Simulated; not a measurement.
# Ru2As2, PBE: a self-consistent calculation at fixed positions

Program: an electronic-structure code (development build), plane waves with its own PAW datasets. The cell is a known structure type with other elements put in, at an estimated volume. It was generated, and needn't be a real material.

## Input

Lengths are in Å, energies in eV and positions fractional. Keys for the starting density, mixing and convergence are left out.

```yaml
crystal:
  lattice:
    - [5.17352763, 2.58676382, 2.58676382]
    - [2.58676382, 5.17352763, 2.58676382]
    - [2.58676382, 2.58676382, 5.17352763]
  atoms:
    - { symbol: Ru, position: [0.0, 0.0, 0.0], spin: 2.0 }
    - { symbol: Ru, position: [0.5, 0.5, 0.5], spin: 2.0 }
    - { symbol: As, position: [0.25, 0.25, 0.25] }
    - { symbol: As, position: [0.75, 0.75, 0.75] }
kpoints:
  mp_grid: { grid: [6, 6, 6], shift: [0.5, 0.5, 0.5] }
magnetization:
  spin_polarized: true
scf:
  occupations: { method: fermi_dirac, width: 0.0137 }
hamiltonian:
  pseudopotentials: { kind: paw }
  xc: pbe
basis:
  ecutwfc: 420
```

## Result

- Free energy: -21468.1858 eV per cell, -5367.0464 eV per atom (its zero depends on the PAW datasets)
- Energy extrapolated to zero smearing: -21468.1838 eV per cell
- Valence electrons: 62
- k-points at the start of the run: 28
- Spin: collinear
- Total spin moment of the cell: about 0.2 μB

Electrons near each atom are the smooth valence density's integral over a sphere (radii in Å: Ru 1.40, As 1.40). The spheres may overlap, only waves up to 11 Å⁻¹ are summed, and the values aren't ionic charges. The spin moments are the program's own, from other spheres that don't overlap.

| Atom | Electrons | Spin moment, μB |
|---|---|---|
| Ru 1 | 15.14 | 0.08 |
| Ru 2 | 15.14 | 0.08 |
| As 3 | 14.18 | 0.01 |
| As 4 | 14.18 | 0.01 |

Long-wave Fourier components of the smooth valence density, as its integral over the cell times exp(-iG·r), in electrons:

| h k l | d, Å | Re | Im |
|---|---|---|---|
| 2 2 2 | 2.987 | -0.67 | 0.00 |
| 0 1 1 | 2.987 | -0.67 | 0.00 |
| 1 0 1 | 2.987 | -0.67 | 0.00 |
| 1 1 0 | 2.987 | -0.67 | 0.00 |
| 1 1 2 | 2.587 | 34.5 | 0.00 |
| 1 2 1 | 2.587 | 34.5 | 0.00 |
| 2 1 1 | 2.587 | 34.5 | 0.00 |
| 3 3 2 | 1.829 | 22.9 | 0.00 |
| 2 3 3 | 1.829 | 22.9 | 0.00 |
| 3 2 3 | 1.829 | 22.9 | 0.00 |
| 0 1 -1 | 1.829 | 22.9 | 0.00 |
| 1 0 -1 | 1.829 | 22.9 | 0.00 |
| 1 -1 0 | 1.829 | 22.9 | 0.00 |
| 3 3 4 | 1.560 | -3.81 | 0.00 |

This state isn't known to be the ground state.
